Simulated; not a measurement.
# Pt2LaAl3Ag3SI, a composed functional: a self-consistent calculation at fixed positions

Program: an electronic-structure code (development build), plane waves with its own PAW datasets. The cell is a stack of two films. It was generated, and needn't be a real material.

## Input

Lengths are in Å, energies in eV and positions fractional. Keys for the starting density, mixing and convergence are left out.

```yaml
crystal:
  lattice:
    - [4.491936, -0.001855, 0.002565]
    - [0.002117, -5.052265, 1.5e-05]
    - [0.005587, -2.9e-05, 9.83039]
  atoms:
    - { symbol: Pt, position: [0.814774, 0.51678, 0.391385] }
    - { symbol: Pt, position: [0.806961, 0.008151, 0.246063] }
    - { symbol: La, position: [0.804381, 0.543108, 0.095243] }
    - { symbol: Al, position: [0.312449, 0.01382, 0.080731] }
    - { symbol: Al, position: [0.323756, 0.280665, 0.319968] }
    - { symbol: Al, position: [0.313843, 0.780421, 0.320522] }
    - { symbol: Ag, position: [0.985255, 0.716934, 0.853923] }
    - { symbol: Ag, position: [0.979872, 0.225406, 0.598343] }
    - { symbol: Ag, position: [0.47878, 0.700919, 0.617159] }
    - { symbol: S, position: [0.966598, 0.682688, 0.62143] }
    - { symbol: I, position: [0.491417, 0.225245, 0.86117] }
kpoints:
  mp_grid: { grid: [4, 4, 2], shift: [0.0, 0.0, 0.5] }
magnetization:
  spin_polarized: false
scf:
  occupations: { method: fermi_dirac, width: 0.0181 }
  lower_state_search: "off"
hamiltonian:
  pseudopotentials: { kind: paw }
  xc:
    exchange: { pbe: { weight: 1.0, kappa: 1.211, mu: 0.2563 } }
    correlation: lyp
basis:
  ecutwfc: 420
```

## Result

- Free energy: -64415.1391 eV per cell, -5855.9217 eV per atom (its zero depends on the PAW datasets)
- Energy extrapolated to zero smearing: -64415.1364 eV per cell
- Valence electrons: 136
- k-points at the start of the run: 16
- Spin: not polarised

Electrons near each atom are the smooth valence density's integral over a sphere (radii in Å: Pt 1.40, La 1.40, Al 1.40, Ag 1.40, S 1.32, I 1.40). The spheres may overlap, only waves up to 11 Å⁻¹ are summed, and the values aren't ionic charges.

| Atom | Electrons |
|---|---|
| Pt 1 | 17.19 |
| Pt 2 | 17.16 |
| La 3 | 8.44 |
| Al 4 | 2.23 |
| Al 5 | 2.33 |
| Al 6 | 2.37 |
| Ag 7 | 18.24 |
| Ag 8 | 18.13 |
| Ag 9 | 18.34 |
| S 10 | 5.91 |
| I 11 | 15.22 |

Long-wave Fourier components of the smooth valence density, as its integral over the cell times exp(-iG·r), in electrons:

| h k l | d, Å | Re | Im |
|---|---|---|---|
| 0 0 1 | 9.830 | -15.6 | 13.8 |
| 0 1 0 | 5.052 | -10.9 | 8.44 |
| 0 0 2 | 4.915 | -9.93 | 1.52 |
| 0 1 1 | 4.494 | 4.73 | -6.24 |
| 0 1 -1 | 4.494 | 14.1 | 6.35 |
| 1 0 0 | 4.492 | 17.6 | 30.3 |
| 1 0 1 | 4.087 | 15.3 | -9.50 |
| 1 0 -1 | 4.084 | -25.5 | -0.35 |
| 0 1 2 | 3.523 | -14.4 | -9.76 |
| 0 1 -2 | 3.523 | -16.6 | 3.08 |
| 1 1 0 | 3.358 | -2.71 | -2.96 |
| 1 -1 0 | 3.356 | -1.15 | -6.23 |
| 1 0 2 | 3.318 | -6.41 | -4.05 |
| 1 0 -2 | 3.314 | 4.93 | -9.05 |

This state isn't known to be the ground state.
